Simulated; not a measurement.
# Ir4Ca2, r2SCAN: a self-consistent calculation at fixed positions

Program: an electronic-structure code (development build), plane waves with its own PAW datasets. The cell is a known structure type with other elements put in, at an estimated volume. It was generated, and needn't be a real material.

## Input

Lengths are in Å, energies in eV and positions fractional. Keys for the starting density, mixing and convergence are left out.

```yaml
crystal:
  lattice:
    - [0.0, 3.727266, 3.727266]
    - [3.727266, 0.0, 3.727266]
    - [3.727266, 3.727266, 0.0]
  atoms:
    - { symbol: Ir, position: [0.625, 0.625, 0.625] }
    - { symbol: Ir, position: [0.125, 0.625, 0.625] }
    - { symbol: Ir, position: [0.625, 0.625, 0.125] }
    - { symbol: Ir, position: [0.625, 0.125, 0.625] }
    - { symbol: Ca, position: [0.0, 0.0, 0.0] }
    - { symbol: Ca, position: [0.25, 0.25, 0.25] }
kpoints:
  mp_grid: { grid: [4, 4, 4], shift: [0.0, 0.0, 0.0] }
magnetization:
  spin_polarized: false
scf:
  occupations: { method: fermi_dirac, width: 0.0749 }
  lower_state_search: "off"
hamiltonian:
  pseudopotentials: { kind: paw }
  xc: r2scan
basis:
  ecutwfc: 500
```

## Result

- Free energy: -51441.2888 eV per cell, -8573.5481 eV per atom (its zero depends on the PAW datasets)
- Energy extrapolated to zero smearing: -51441.2448 eV per cell
- Valence electrons: 88
- k-points at the start of the run: 8
- Spin: not polarised

Electrons near each atom are the smooth valence density's integral over a sphere (radii in Å: Ir 1.40, Ca 1.40). The spheres may overlap, only waves up to 11 Å⁻¹ are summed, and the values aren't ionic charges.

| Atom | Electrons |
|---|---|
| Ir 1 | 16.21 |
| Ir 2 | 16.21 |
| Ir 3 | 16.21 |
| Ir 4 | 16.21 |
| Ca 5 | 8.64 |
| Ca 6 | 8.64 |

Long-wave Fourier components of the smooth valence density, as its integral over the cell times exp(-iG·r), in electrons:

| h k l | d, Å | Re | Im |
|---|---|---|---|
| 0 1 0 | 4.304 | -11.1 | 11.1 |
| 1 0 0 | 4.304 | -11.1 | 11.1 |
| 0 0 1 | 4.304 | -11.1 | 11.1 |
| 1 1 1 | 4.304 | -11.1 | -11.1 |
| 1 -1 0 | 2.636 | 9.77 | 0.00 |
| 0 1 -1 | 2.636 | 9.77 | 0.00 |
| 1 0 -1 | 2.636 | 9.77 | 0.00 |
| 1 1 2 | 2.636 | 9.77 | 0.00 |
| 1 2 1 | 2.636 | 9.77 | 0.00 |
| 2 1 1 | 2.636 | 9.77 | 0.00 |
| 0 2 1 | 2.248 | 14.1 | 14.1 |
| 1 1 -1 | 2.248 | 14.1 | -14.1 |
| 1 2 0 | 2.248 | 14.1 | 14.1 |
| 1 -1 1 | 2.248 | 14.1 | -14.1 |

This state isn't known to be the ground state.
